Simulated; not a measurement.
# LuAs, ωPBEh: a self-consistent calculation at fixed positions

Program: an electronic-structure code (development build), plane waves with its own PAW datasets. The cell is a known structure type with other elements put in, then strained and with its atoms displaced. It was generated, and needn't be a real material.

## Input

Lengths are in Å, energies in eV and positions fractional. Keys for the starting density, mixing and convergence are left out.

```yaml
crystal:
  lattice:
    - [-0.115448, 2.652324, 2.788114]
    - [3.005311, -0.208795, 2.88146]
    - [2.770892, 2.511251, 0.025624]
  atoms:
    - { symbol: Lu, position: [0.966776, 0.017502, 0.99816] }
    - { symbol: As, position: [0.485908, 0.495113, 0.515893] }
kpoints:
  mp_grid: { grid: [4, 3, 4], shift: [0, 0, 0] }
magnetization:
  spin_polarized: false
scf:
  occupations: { method: fermi_dirac }
hamiltonian:
  pseudopotentials: { kind: paw }
  xc: wpbeh
basis:
  ecutwfc: 420
```

## Result

The hybrid ran on the mesh above. Its free energy and density were then corrected to a 5×5×6 mesh, by adding the change that a PBE run showed between the two meshes.

- Free energy: -19583.0460 eV per cell, -9791.5230 eV per atom (its zero depends on the PAW datasets)
- Valence electrons: 40
- k-points at the start of the run: 26
- Spin: not polarised

Electrons near each atom are the smooth valence density's integral over a sphere (radii in Å: Lu 1.40, As 1.40). The spheres may overlap, only waves up to 11 Å⁻¹ are summed, and the values aren't ionic charges.

| Atom | Electrons |
|---|---|
| Lu 1 | 22.89 |
| As 2 | 14.39 |

Long-wave Fourier components of the smooth valence density, as its integral over the cell times exp(-iG·r), in electrons:

| h k l | d, Å | Re | Im |
|---|---|---|---|
| 0 1 0 | 3.449 | 7.27 | -2.38 |
| 1 0 0 | 3.305 | 6.93 | 2.81 |
| 1 1 1 | 3.122 | 7.03 | 1.74 |
| 0 0 1 | 3.093 | 7.18 | 1.24 |
| 0 1 1 | 2.926 | 26.8 | -2.36 |
| 1 1 0 | 2.820 | 26.1 | 2.78 |
| 1 0 1 | 2.671 | 24.8 | 3.34 |
| 1 -1 0 | 2.106 | 20.0 | 4.55 |
| 1 2 1 | 2.071 | 20.4 | 0.38 |
| 1 0 -1 | 1.992 | 19.2 | 3.78 |
| 0 1 -1 | 1.960 | 19.0 | -0.58 |
| 2 1 1 | 1.919 | 18.1 | 4.49 |
| 1 1 2 | 1.862 | 18.1 | 0.88 |
| 0 2 1 | 1.835 | 4.79 | -2.13 |

This state isn't known to be the ground state.
